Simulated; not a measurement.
# Bi4Br4S4, a composed functional: a self-consistent calculation at fixed positions

Program: an electronic-structure code (development build), plane waves with its own PAW datasets. The cell is a known structure type with other elements put in, at an estimated volume. It was generated, and needn't be a real material.

## Input

Lengths are in Å, energies in eV and positions fractional. Keys for the starting density, mixing and convergence are left out.

```yaml
crystal:
  lattice:
    - [8.180207, 0.0, 0.0]
    - [0.0, 9.814314, 0.0]
    - [0.0, 0.0, 4.00308]
  atoms:
    - { symbol: Bi, position: [0.13, 0.127, 0.25] }
    - { symbol: Bi, position: [0.87, 0.873, 0.75] }
    - { symbol: Bi, position: [0.63, 0.373, 0.25] }
    - { symbol: Bi, position: [0.37, 0.627, 0.75] }
    - { symbol: Br, position: [0.48, 0.82, 0.25] }
    - { symbol: Br, position: [0.52, 0.18, 0.75] }
    - { symbol: Br, position: [0.98, 0.68, 0.25] }
    - { symbol: Br, position: [0.02, 0.32, 0.75] }
    - { symbol: S, position: [0.825, 0.04, 0.25] }
    - { symbol: S, position: [0.175, 0.96, 0.75] }
    - { symbol: S, position: [0.325, 0.46, 0.25] }
    - { symbol: S, position: [0.675, 0.54, 0.75] }
kpoints:
  mp_grid: { grid: [3, 2, 5], shift: [0.0, 0.5, 0.0] }
magnetization:
  spin_polarized: false
scf:
  occupations: { method: fermi_dirac }
  lower_state_search: "off"
hamiltonian:
  pseudopotentials: { kind: paw }
  xc:
    exchange: { pbe: { weight: 1.0, kappa: 1.13, mu: 0.1804 } }
    correlation: { pbe: { weight: 1.0, beta: 0.0631 } }
basis:
  ecutwfc: 420
```

## Result

- Free energy: -63999.9614 eV per cell, -5333.3301 eV per atom (its zero depends on the PAW datasets)
- Energy extrapolated to zero smearing: -63999.9613 eV per cell
- Valence electrons: 112
- k-points at the start of the run: 6
- Spin: not polarised

Electrons near each atom are the smooth valence density's integral over a sphere (radii in Å: Bi 1.40, Br 1.40, S 1.32). The spheres may overlap, only waves up to 11 Å⁻¹ are summed, and the values aren't ionic charges.

| Atom | Electrons |
|---|---|
| Bi 1 | 12.71 |
| Bi 2 | 12.71 |
| Bi 3 | 12.71 |
| Bi 4 | 12.71 |
| Br 5 | 6.08 |
| Br 6 | 6.08 |
| Br 7 | 6.08 |
| Br 8 | 6.08 |
| S 9 | 5.34 |
| S 10 | 5.34 |
| S 11 | 5.34 |
| S 12 | 5.34 |

Long-wave Fourier components of the smooth valence density, as its integral over the cell times exp(-iG·r), in electrons:

| h k l | d, Å | Re | Im |
|---|---|---|---|
| 1 1 0 | 6.284 | 23.0 | 0.00 |
| 1 -1 0 | 6.284 | 23.0 | 0.00 |
| 0 2 0 | 4.907 | 1.44 | 0.00 |
| 1 2 0 | 4.208 | -21.5 | 0.00 |
| 1 -2 0 | 4.208 | 21.5 | 0.00 |
| 2 0 0 | 4.090 | 5.37 | 0.00 |
| 2 1 0 | 3.775 | -28.2 | 0.00 |
| 2 -1 0 | 3.775 | 28.2 | 0.00 |
| 0 1 1 | 3.707 | -16.2 | 0.00 |
| 0 1 -1 | 3.707 | 16.2 | 0.00 |
| 1 1 1 | 3.376 | -7.68 | 0.00 |
| 1 1 -1 | 3.376 | 7.68 | 0.00 |
| 1 -1 1 | 3.376 | -7.68 | 0.00 |
| 1 -1 -1 | 3.376 | 7.68 | 0.00 |

This state isn't known to be the ground state.
